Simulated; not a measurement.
# O2Cl4H8C2, r2SCAN: a self-consistent calculation at fixed positions

Program: an electronic-structure code (development build), plane waves with its own PAW datasets. The cell is a known structure type with other elements put in, then strained and with its atoms displaced. It was generated, and needn't be a real material.

## Input

Lengths are in Å, energies in eV and positions fractional. Keys for the starting density, mixing and convergence are left out.

```yaml
crystal:
  lattice:
    - [6.499488, -0.044027, -0.006091]
    - [-0.044027, 6.688202, 0.055117]
    - [-0.005117, 0.046303, 5.38337]
  atoms:
    - { symbol: O, position: [0.01181, 0.483645, 0.611405] }
    - { symbol: O, position: [0.488389, 0.989017, 0.396983] }
    - { symbol: Cl, position: [0.146766, 0.654287, 0.18176] }
    - { symbol: Cl, position: [0.634054, 0.870372, 0.818284] }
    - { symbol: Cl, position: [0.853659, 0.353643, 0.185] }
    - { symbol: Cl, position: [0.351261, 0.130893, 0.846409] }
    - { symbol: H, position: [0.25411, 0.740515, 0.282435] }
    - { symbol: H, position: [0.754528, 0.759893, 0.702663] }
    - { symbol: H, position: [0.747441, 0.224887, 0.307839] }
    - { symbol: H, position: [0.253208, 0.242965, 0.72722] }
    - { symbol: H, position: [0.152534, 0.649213, 0.968257] }
    - { symbol: H, position: [0.633628, 0.848876, 0.033433] }
    - { symbol: H, position: [0.86544, 0.362837, 0.966793] }
    - { symbol: H, position: [0.359626, 0.139611, 0.038095] }
    - { symbol: C, position: [0.008103, 0.506628, 0.328793] }
    - { symbol: C, position: [0.513007, 0.016495, 0.659551] }
kpoints:
  mp_grid: { grid: [3, 3, 4], shift: [0.0, 0.0, 0.5] }
magnetization:
  spin_polarized: false
scf:
  occupations: { method: fermi_dirac }
  lower_state_search: "off"
hamiltonian:
  pseudopotentials: { kind: paw }
  xc: r2scan
basis:
  ecutwfc: 500
```

## Result

- Free energy: -6057.4307 eV per cell, -378.5894 eV per atom (its zero depends on the PAW datasets)
- Energy extrapolated to zero smearing: -6057.3180 eV per cell
- Valence electrons: 56
- k-points at the start of the run: 18
- Spin: not polarised

Electrons near each atom are the smooth valence density's integral over a sphere (radii in Å: O 0.95, Cl 1.28, H 0.66, C 1.06). The spheres may overlap, only waves up to 11 Å⁻¹ are summed, and the values aren't ionic charges.

| Atom | Electrons |
|---|---|
| O 1 | 5.56 |
| O 2 | 5.67 |
| Cl 3 | 7.58 |
| Cl 4 | 7.46 |
| Cl 5 | 7.18 |
| Cl 6 | 7.40 |
| H 7 | 1.14 |
| H 8 | 0.81 |
| H 9 | 0.81 |
| H 10 | 0.93 |
| H 11 | 0.95 |
| H 12 | 0.92 |
| H 13 | 0.89 |
| H 14 | 1.15 |
| C 15 | 4.80 |
| C 16 | 4.97 |

Long-wave Fourier components of the smooth valence density, as the integral over the cell of the density times exp(-iG·r), in electrons:

| h k l | d, Å | Re | Im |
|---|---|---|---|
| 0 1 0 | 6.687 | 1.32 | -0.25 |
| 1 0 0 | 6.499 | -0.35 | -1.09 |
| 0 0 1 | 5.383 | -0.04 | -0.51 |
| 1 -1 0 | 4.692 | -27.2 | 0.83 |
| 1 1 0 | 4.630 | -25.4 | -0.42 |
| 0 1 1 | 4.228 | 1.45 | 8.79 |
| 0 1 -1 | 4.159 | -0.20 | -8.83 |
| 1 0 -1 | 4.149 | 0.09 | 7.86 |
| 1 0 1 | 4.142 | -0.75 | -9.04 |
| 1 -1 -1 | 3.560 | 7.65 | -11.9 |
| 1 1 1 | 3.528 | 5.77 | -11.6 |
| 1 -1 1 | 3.514 | 5.73 | 9.12 |
| 1 1 -1 | 3.492 | 6.32 | 11.2 |
| 0 2 0 | 3.344 | 8.44 | 0.54 |

This state isn't known to be the ground state.
